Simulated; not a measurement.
# Ga4Mn12C4, r2SCAN: a self-consistent calculation at fixed positions

Program: an electronic-structure code (development build), plane waves with its own PAW datasets. The cell is strained, with displaced atoms. It was generated, and needn't be a real material.

## Input

Lengths are in Å, energies in eV and positions fractional. Keys for the starting density, mixing and convergence are left out.

```yaml
crystal:
  lattice:
    - [7.924012, 3.941488, 0.010747]
    - [-0.018185, 7.919346, 0.032428]
    - [-0.002734, 0.016214, 4.01768]
  atoms:
    - { symbol: Ga, position: [0.985772, 0.994319, 0.920679] }
    - { symbol: Ga, position: [0.015489, 0.531185, 0.981262] }
    - { symbol: Ga, position: [0.4855, 0.258053, 0.978277] }
    - { symbol: Ga, position: [0.508001, 0.750059, 0.973801] }
    - { symbol: Mn, position: [0.994899, 0.2443, 0.545652] }
    - { symbol: Mn, position: [0.001109, 0.758707, 0.517069] }
    - { symbol: Mn, position: [0.535937, 0.966766, 0.522814] }
    - { symbol: Mn, position: [0.500442, 0.497767, 0.47883] }
    - { symbol: Mn, position: [0.218857, 0.41798, 0.479307] }
    - { symbol: Mn, position: [0.255967, 0.856502, 0.477723] }
    - { symbol: Mn, position: [0.752127, 0.118764, 0.495771] }
    - { symbol: Mn, position: [0.767358, 0.626423, 0.488979] }
    - { symbol: Mn, position: [0.268236, 0.128706, 0.016284] }
    - { symbol: Mn, position: [0.263634, 0.608852, 0.010143] }
    - { symbol: Mn, position: [0.775619, 0.368023, 0.002541] }
    - { symbol: Mn, position: [0.754031, 0.869117, 0.015768] }
    - { symbol: C, position: [0.271668, 0.105523, 0.494699] }
    - { symbol: C, position: [0.251878, 0.603808, 0.52684] }
    - { symbol: C, position: [0.742253, 0.366037, 0.492412] }
    - { symbol: C, position: [0.74824, 0.87526, 0.506249] }
kpoints:
  mp_grid: { grid: [3, 3, 5], shift: [0.5, 0.5, 0.0] }
magnetization:
  spin_polarized: false
scf:
  occupations: { method: fermi_dirac }
  lower_state_search: "off"
hamiltonian:
  pseudopotentials: { kind: paw }
  xc: r2scan
basis:
  ecutwfc: 500
```

## Result

- Free energy: -63003.7825 eV per cell, -3150.1891 eV per atom (its zero depends on the PAW datasets)
- Energy extrapolated to zero smearing: -63003.2275 eV per cell
- Valence electrons: 248
- k-points at the start of the run: 23
- Spin: not polarised

Electrons near each atom are the smooth valence density's integral over a sphere (radii in Å: Ga 1.40, Mn 1.40, C 1.06). The spheres may overlap, only waves up to 11 Å⁻¹ are summed, and the values aren't ionic charges.

| Atom | Electrons |
|---|---|
| Ga 1 | 12.13 |
| Ga 2 | 12.17 |
| Ga 3 | 11.96 |
| Ga 4 | 11.98 |
| Mn 5 | 14.64 |
| Mn 6 | 15.02 |
| Mn 7 | 15.25 |
| Mn 8 | 14.83 |
| Mn 9 | 15.34 |
| Mn 10 | 14.66 |
| Mn 11 | 14.97 |
| Mn 12 | 14.77 |
| Mn 13 | 14.69 |
| Mn 14 | 14.92 |
| Mn 15 | 14.67 |
| Mn 16 | 14.89 |
| C 17 | 3.85 |
| C 18 | 4.48 |
| C 19 | 4.07 |
| C 20 | 4.46 |

Long-wave Fourier components of the smooth valence density, as its integral over the cell times exp(-iG·r), in electrons:

| h k l | d, Å | Re | Im |
|---|---|---|---|
| 1 0 0 | 7.933 | 3.31 | 3.15 |
| 0 1 0 | 7.098 | -3.42 | 8.50 |
| 1 1 0 | 7.073 | -1.61 | 9.37 |
| 1 -1 0 | 4.407 | -3.18 | 10.8 |
| 2 1 0 | 4.389 | 5.81 | 1.61 |
| 0 0 1 | 4.018 | -19.1 | 6.72 |
| 2 0 0 | 3.966 | -17.6 | 4.91 |
| 1 2 0 | 3.959 | -19.9 | -9.56 |
| 1 0 -1 | 3.586 | -0.92 | -11.1 |
| 1 0 1 | 3.582 | -6.73 | 3.29 |
| 0 2 0 | 3.549 | 3.39 | 1.76 |
| 2 2 0 | 3.536 | 0.92 | -3.34 |
| 0 1 1 | 3.508 | 0.80 | 1.25 |
| 1 1 1 | 3.503 | -4.30 | 2.68 |

This state isn't known to be the ground state.
